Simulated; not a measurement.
# Zn2Tb, a composed functional: a self-consistent calculation at fixed positions

Program: an electronic-structure code (development build), plane waves with its own PAW datasets. The cell is a crystal's, with a point defect. It was generated, and needn't be a real material.

## Input

Lengths are in Å, energies in eV and positions fractional. Keys for the starting density, mixing and convergence are left out.

```yaml
crystal:
  lattice:
    - [3.527577, -0.018539, -3.541502]
    - [-0.000138, 3.517396, 0.018401]
    - [3.540328, 0.018264, 3.554253]
  atoms:
    - { symbol: Zn, position: [0.990786, 0.490737, 0.469028] }
    - { symbol: Zn, position: [0.501848, 0.523112, 0.018383] }
    - { symbol: Tb, position: [0.460743, 0.956285, 0.478578] }
kpoints:
  mp_grid: { grid: [4, 5, 4], shift: [0.0, 0.5, 0.0] }
magnetization:
  spin_polarized: false
scf:
  occupations: { method: fermi_dirac }
hamiltonian:
  pseudopotentials: { kind: paw }
  xc: { exchange: r2scan, correlation: pbesol }
basis:
  ecutwfc: 500
```

## Result

- Free energy: -16622.7957 eV per cell, -5540.9319 eV per atom (its zero depends on the PAW datasets)
- Energy extrapolated to zero smearing: -16622.7090 eV per cell
- Valence electrons: 43
- k-points at the start of the run: 42
- Spin: not polarised

Electrons near each atom are the smooth valence density's integral over a sphere (radii in Å: Zn 1.40, Tb 1.40). The spheres may overlap, only waves up to 11 Å⁻¹ are summed, and the values aren't ionic charges.

| Atom | Electrons |
|---|---|
| Zn 1 | 11.08 |
| Zn 2 | 11.08 |
| Tb 3 | 16.81 |

Long-wave Fourier components of the smooth valence density, as the integral over the cell of the density times exp(-iG·r), in electrons:

| h k l | d, Å | Re | Im |
|---|---|---|---|
| 0 0 1 | 5.016 | -15.1 | -5.29 |
| 1 0 0 | 4.998 | -14.9 | -3.05 |
| 1 0 -1 | 3.548 | -5.26 | 1.72 |
| 1 0 1 | 3.534 | -5.90 | 3.76 |
| 0 1 0 | 3.517 | -5.94 | 4.29 |
| 0 1 1 | 2.890 | -10.2 | -0.21 |
| 1 -1 0 | 2.887 | -11.2 | 1.48 |
| 0 1 -1 | 2.870 | -11.0 | -2.48 |
| 1 1 0 | 2.866 | -9.63 | -7.75 |
| 1 -1 -1 | 2.511 | 24.5 | -1.16 |
| 0 0 2 | 2.508 | 24.0 | 3.88 |
| 2 0 0 | 2.499 | 23.8 | 5.41 |
| 1 -1 1 | 2.493 | 24.7 | 2.63 |
| 1 1 1 | 2.493 | 22.3 | 6.24 |

This state isn't known to be the ground state. Spin polarisation was switched off, and a magnetic state may lie much lower.
